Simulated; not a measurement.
# Cl2O12B2, r2SCAN: a self-consistent calculation at fixed positions

Program: an electronic-structure code (development build), plane waves with its own PAW datasets. The cell is a known structure type with other elements put in, then strained and with its atoms displaced. It was generated, and needn't be a real material.

## Input

Lengths are in Å, energies in eV and positions fractional. Keys for the starting density, mixing and convergence are left out.

```yaml
crystal:
  lattice:
    - [2.528873, 3.914177, -0.021439]
    - [2.67175, -4.005429, 0.115221]
    - [1.092578, 0.127472, -9.347383]
  atoms:
    - { symbol: Cl, position: [0.915153, 0.085406, 0.752667] }
    - { symbol: Cl, position: [0.080436, 0.935494, 0.250878] }
    - { symbol: O, position: [0.330291, 0.232811, 0.936878] }
    - { symbol: O, position: [0.208674, 0.296032, 0.437435] }
    - { symbol: O, position: [0.732233, 0.141109, 0.671804] }
    - { symbol: O, position: [0.133595, 0.741069, 0.176134] }
    - { symbol: O, position: [0.582791, 0.703301, 0.940972] }
    - { symbol: O, position: [0.690246, 0.574488, 0.454008] }
    - { symbol: O, position: [0.503258, 0.346266, 0.135762] }
    - { symbol: O, position: [0.378825, 0.526092, 0.636501] }
    - { symbol: O, position: [0.798296, 0.406515, 0.93631] }
    - { symbol: O, position: [0.388317, 0.785126, 0.435908] }
    - { symbol: B, position: [0.554483, 0.442431, 0.984015] }
    - { symbol: B, position: [0.440489, 0.558055, 0.479528] }
    - { symbol: O, position: [0.022966, 0.885245, 0.701794] }
    - { symbol: O, position: [0.860277, 0.03321, 0.205111] }
kpoints:
  mp_grid: { grid: [4, 4, 2], shift: [0.5, 0.5, 0.0] }
magnetization:
  spin_polarized: false
scf:
  occupations: { method: fermi_dirac }
  lower_state_search: "off"
hamiltonian:
  pseudopotentials: { kind: paw }
  xc: r2scan
basis:
  ecutwfc: 500
```

## Result

- Free energy: -9261.9224 eV per cell, -578.8701 eV per atom (its zero depends on the PAW datasets)
- Energy extrapolated to zero smearing: -9261.6444 eV per cell
- Valence electrons: 92
- k-points at the start of the run: 16
- Spin: not polarised

Electrons near each atom are the smooth valence density's integral over a sphere (radii in Å: Cl 1.28, O 0.95, B 1.15). The spheres may overlap, only waves up to 11 Å⁻¹ are summed, and the values aren't ionic charges.

| Atom | Electrons |
|---|---|
| Cl 1 | 9.64 |
| Cl 2 | 9.46 |
| O 3 | 5.70 |
| O 4 | 5.56 |
| O 5 | 6.20 |
| O 6 | 6.22 |
| O 7 | 5.73 |
| O 8 | 5.87 |
| O 9 | 5.53 |
| O 10 | 5.49 |
| O 11 | 5.68 |
| O 12 | 5.67 |
| B 13 | 7.85 |
| B 14 | 7.82 |
| O 15 | 6.09 |
| O 16 | 6.00 |

Long-wave Fourier components of the smooth valence density, as its integral over the cell times exp(-iG·r), in electrons:

| h k l | d, Å | Re | Im |
|---|---|---|---|
| 0 0 1 | 9.362 | -0.33 | 0.28 |
| 0 0 2 | 4.681 | 1.13 | -2.03 |
| 0 1 0 | 4.409 | -1.74 | -1.08 |
| 1 0 0 | 4.255 | -3.26 | 0.55 |
| 0 1 1 | 4.095 | 5.93 | -7.20 |
| 1 0 1 | 4.026 | -8.43 | 5.39 |
| 1 -1 0 | 3.956 | 18.3 | 0.18 |
| 0 1 -1 | 3.891 | -5.89 | -6.12 |
| 1 0 -1 | 3.737 | 6.92 | 7.45 |
| 1 -1 1 | 3.687 | -7.88 | -11.1 |
| 1 -1 -1 | 3.603 | 6.86 | -12.0 |
| 0 1 2 | 3.322 | -23.2 | -7.24 |
| 1 0 2 | 3.316 | -21.3 | -6.87 |
| 0 0 3 | 3.121 | -0.81 | 0.98 |

This state isn't known to be the ground state.
